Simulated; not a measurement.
# Pb4I4, r2SCAN: a self-consistent calculation at fixed positions

Program: an electronic-structure code (development build), plane waves with its own PAW datasets. The cell is a known structure type with other elements put in, then strained and with its atoms displaced. It was generated, and needn't be a real material.

## Input

Lengths are in Å, energies in eV and positions fractional. Keys for the starting density, mixing and convergence are left out.

```yaml
crystal:
  lattice:
    - [7.397113, 0.011493, 0.036675]
    - [0.010708, 6.919543, 0.09008]
    - [0.029578, 0.077979, 5.962523]
  atoms:
    - { symbol: Pb, position: [0.197257, 0.983158, 0.276471] }
    - { symbol: Pb, position: [0.774042, 0.978114, 0.738599] }
    - { symbol: Pb, position: [0.201833, 0.502658, 0.771282] }
    - { symbol: Pb, position: [0.754333, 0.511105, 0.257936] }
    - { symbol: I, position: [0.841242, 0.078061, 0.254476] }
    - { symbol: I, position: [0.11093, 0.88174, 0.74974] }
    - { symbol: I, position: [0.869093, 0.381404, 0.766821] }
    - { symbol: I, position: [0.106871, 0.62181, 0.250291] }
kpoints:
  mp_grid: { grid: [3, 3, 3], shift: [0.0, 0.0, 0.0] }
magnetization:
  spin_polarized: false
scf:
  occupations: { method: fermi_dirac }
  lower_state_search: "off"
hamiltonian:
  pseudopotentials: { kind: paw }
  xc: r2scan
basis:
  ecutwfc: 500
```

## Result

- Free energy: -77789.9221 eV per cell, -9723.7403 eV per atom (its zero depends on the PAW datasets)
- Energy extrapolated to zero smearing: -77789.8299 eV per cell
- Valence electrons: 124
- k-points at the start of the run: 14
- Spin: not polarised

Electrons near each atom are the smooth valence density's integral over a sphere (radii in Å: Pb 1.40, I 1.40). The spheres may overlap, only waves up to 11 Å⁻¹ are summed, and the values aren't ionic charges.

| Atom | Electrons |
|---|---|
| Pb 1 | 12.16 |
| Pb 2 | 12.12 |
| Pb 3 | 12.14 |
| Pb 4 | 12.01 |
| I 5 | 15.22 |
| I 6 | 15.34 |
| I 7 | 15.26 |
| I 8 | 15.31 |

Long-wave Fourier components of the smooth valence density, as its integral over the cell times exp(-iG·r), in electrons:

| h k l | d, Å | Re | Im |
|---|---|---|---|
| 1 0 0 | 7.397 | 52.3 | 5.89 |
| 0 1 0 | 6.918 | 2.28 | 7.34 |
| 0 0 1 | 5.961 | -0.71 | -0.05 |
| 1 1 0 | 5.060 | 24.5 | 7.77 |
| 1 -1 0 | 5.045 | -21.9 | -2.92 |
| 1 0 1 | 4.664 | 2.44 | 2.36 |
| 1 0 -1 | 4.619 | -1.53 | -2.77 |
| 0 1 1 | 4.575 | -1.51 | -3.09 |
| 0 1 -1 | 4.458 | -7.63 | 0.86 |
| 1 1 1 | 3.908 | -7.59 | -1.47 |
| 1 -1 -1 | 3.874 | 9.70 | 4.13 |
| 1 -1 1 | 3.828 | -14.0 | 0.02 |
| 1 1 -1 | 3.809 | 4.82 | 3.22 |
| 2 0 0 | 3.698 | -33.0 | -8.03 |

This state isn't known to be the ground state.
